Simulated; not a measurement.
# Te4Rb4Cd2, PBE with spin-orbit coupling: a self-consistent calculation at fixed positions

Program: an electronic-structure code (development build), plane waves with its own PAW datasets. The cell is a known structure type with other elements put in, then strained and with its atoms displaced. It was generated, and needn't be a real material.

## Input

Lengths are in Å, energies in eV and positions fractional. Keys for the starting density, mixing and convergence are left out.

```yaml
crystal:
  lattice:
    - [0.163024, -0.111962, 7.048379]
    - [7.551446, 0.243495, 0.17866]
    - [3.92559, 7.533392, -3.551454]
  atoms:
    - { symbol: Te, position: [0.896789, 0.318675, 0.782565] }
    - { symbol: Te, position: [0.098597, 0.689787, 0.20699] }
    - { symbol: Te, position: [0.624351, 0.083879, 0.218976] }
    - { symbol: Te, position: [0.400704, 0.899123, 0.792107] }
    - { symbol: Rb, position: [0.15836, 0.179607, 0.294735] }
    - { symbol: Rb, position: [0.873779, 0.811027, 0.717722] }
    - { symbol: Rb, position: [0.340807, 0.479871, 0.718359] }
    - { symbol: Rb, position: [0.655014, 0.522789, 0.294771] }
    - { symbol: Cd, position: [0.244679, 0.997674, 0.99695] }
    - { symbol: Cd, position: [0.767681, 0.989485, 0.008382] }
kpoints:
  mp_grid: { grid: [3, 3, 3], shift: [0.5, 0.5, 0.5] }
magnetization:
  noncollinear: true
  spin_orbit: true
scf:
  occupations: { method: fermi_dirac, width: 0.0342 }
hamiltonian:
  pseudopotentials: { kind: paw_fr }
  xc: pbe
basis:
  ecutwfc: 420
```

## Result

- Free energy: -57524.5349 eV per cell, -5752.4535 eV per atom (its zero depends on the PAW datasets)
- Energy extrapolated to zero smearing: -57524.5349 eV per cell
- Valence electrons: 140
- k-points at the start of the run: 14
- Spin: spinor wavefunctions, with every site's spin moment under 0.01 μB

Electrons near each atom are the smooth valence density's integral over a sphere (radii in Å: Te 1.40, Rb 1.40, Cd 1.40). The spheres may overlap, only waves up to 11 Å⁻¹ are summed, and the values aren't ionic charges.

| Atom | Electrons |
|---|---|
| Te 1 | 14.21 |
| Te 2 | 14.26 |
| Te 3 | 14.17 |
| Te 4 | 14.18 |
| Rb 5 | 7.46 |
| Rb 6 | 7.46 |
| Rb 7 | 7.46 |
| Rb 8 | 7.46 |
| Cd 9 | 18.77 |
| Cd 10 | 18.84 |

Long-wave Fourier components of the smooth valence density, as its integral over the cell times exp(-iG·r), in electrons:

| h k l | d, Å | Re | Im |
|---|---|---|---|
| 0 0 1 | 7.341 | 43.2 | -0.32 |
| 0 1 1 | 6.886 | 40.5 | 0.68 |
| 0 1 0 | 6.533 | 40.1 | 3.31 |
| 1 0 -1 | 6.434 | -0.84 | -0.53 |
| 1 0 0 | 6.265 | 4.86 | 0.92 |
| 1 1 0 | 5.272 | -0.29 | 0.57 |
| 1 -1 -1 | 5.024 | 1.87 | 1.84 |
| 1 1 1 | 4.323 | 28.0 | 0.58 |
| 1 -1 -2 | 4.283 | 25.9 | -2.60 |
| 1 1 -1 | 4.242 | -25.0 | 0.79 |
| 0 1 2 | 4.231 | 36.7 | 0.44 |
| 1 0 -2 | 4.084 | -1.60 | 1.64 |
| 1 -1 0 | 4.021 | -22.0 | 0.72 |
| 0 1 -1 | 3.988 | 34.8 | 5.27 |

This state isn't known to be the ground state.
